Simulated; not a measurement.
# CsF6Nb, r2SCAN: a self-consistent calculation at fixed positions

Program: an electronic-structure code (development build), plane waves with its own PAW datasets. The cell is strained, with displaced atoms. It was generated, and needn't be a real material.

## Input

Lengths are in Å, energies in eV and positions fractional. Keys for the starting density, mixing and convergence are left out.

```yaml
crystal:
  lattice:
    - [3.914388, 2.353812, 2.683091]
    - [-3.984798, 2.364517, 2.77594]
    - [-0.025934, -4.671525, 2.690453]
  atoms:
    - { symbol: Cs, position: [0.998384, 0.999529, 0.00553] }
    - { symbol: F, position: [0.211664, 0.584443, 0.311267] }
    - { symbol: F, position: [0.312143, 0.205327, 0.584052] }
    - { symbol: F, position: [0.576845, 0.31436, 0.204639] }
    - { symbol: F, position: [0.802362, 0.417433, 0.689271] }
    - { symbol: F, position: [0.686609, 0.803553, 0.410109] }
    - { symbol: F, position: [0.413271, 0.685556, 0.783715] }
    - { symbol: Nb, position: [0.500346, 0.504916, 0.493635] }
kpoints:
  mp_grid: { grid: [4, 4, 4], shift: [0.5, 0.0, 0.5] }
magnetization:
  spin_polarized: false
scf:
  occupations: { method: fermi_dirac, width: 0.0137 }
  lower_state_search: "off"
hamiltonian:
  pseudopotentials: { kind: paw }
  xc: r2scan
basis:
  ecutwfc: 500
```

## Result

- Free energy: -15117.8912 eV per cell, -1889.7364 eV per atom (its zero depends on the PAW datasets)
- Energy extrapolated to zero smearing: -15117.8912 eV per cell
- Valence electrons: 64
- k-points at the start of the run: 32
- Spin: not polarised

Electrons near each atom are the smooth valence density's integral over a sphere (radii in Å: Cs 1.40, F 0.96, Nb 1.40). The spheres may overlap, only waves up to 11 Å⁻¹ are summed, and the values aren't ionic charges.

| Atom | Electrons |
|---|---|
| Cs 1 | 6.68 |
| F 2 | 6.80 |
| F 3 | 6.73 |
| F 4 | 6.77 |
| F 5 | 6.75 |
| F 6 | 6.74 |
| F 7 | 6.77 |
| Nb 8 | 12.40 |

Long-wave Fourier components of the smooth valence density, as the integral over the cell of the density times exp(-iG·r), in electrons:

| h k l | d, Å | Re | Im |
|---|---|---|---|
| 0 1 0 | 5.331 | -16.2 | 0.24 |
| 0 0 1 | 5.293 | -16.6 | -0.62 |
| 1 0 0 | 5.217 | -16.5 | -0.44 |
| 0 1 -1 | 4.035 | 11.7 | -0.28 |
| 1 0 -1 | 4.026 | 12.3 | -0.48 |
| 1 -1 0 | 3.949 | 12.0 | 0.84 |
| 1 1 0 | 3.542 | 11.9 | 0.22 |
| 0 1 1 | 3.528 | 11.9 | -0.60 |
| 1 0 1 | 3.468 | 12.2 | 1.15 |
| 1 1 -1 | 3.241 | -9.04 | 0.82 |
| 1 -1 -1 | 3.186 | -8.30 | 0.18 |
| 1 -1 1 | 3.145 | -7.94 | -1.92 |
| 1 1 1 | 2.716 | 21.4 | -0.02 |
| 0 2 0 | 2.666 | -2.32 | 0.06 |

This state isn't known to be the ground state.
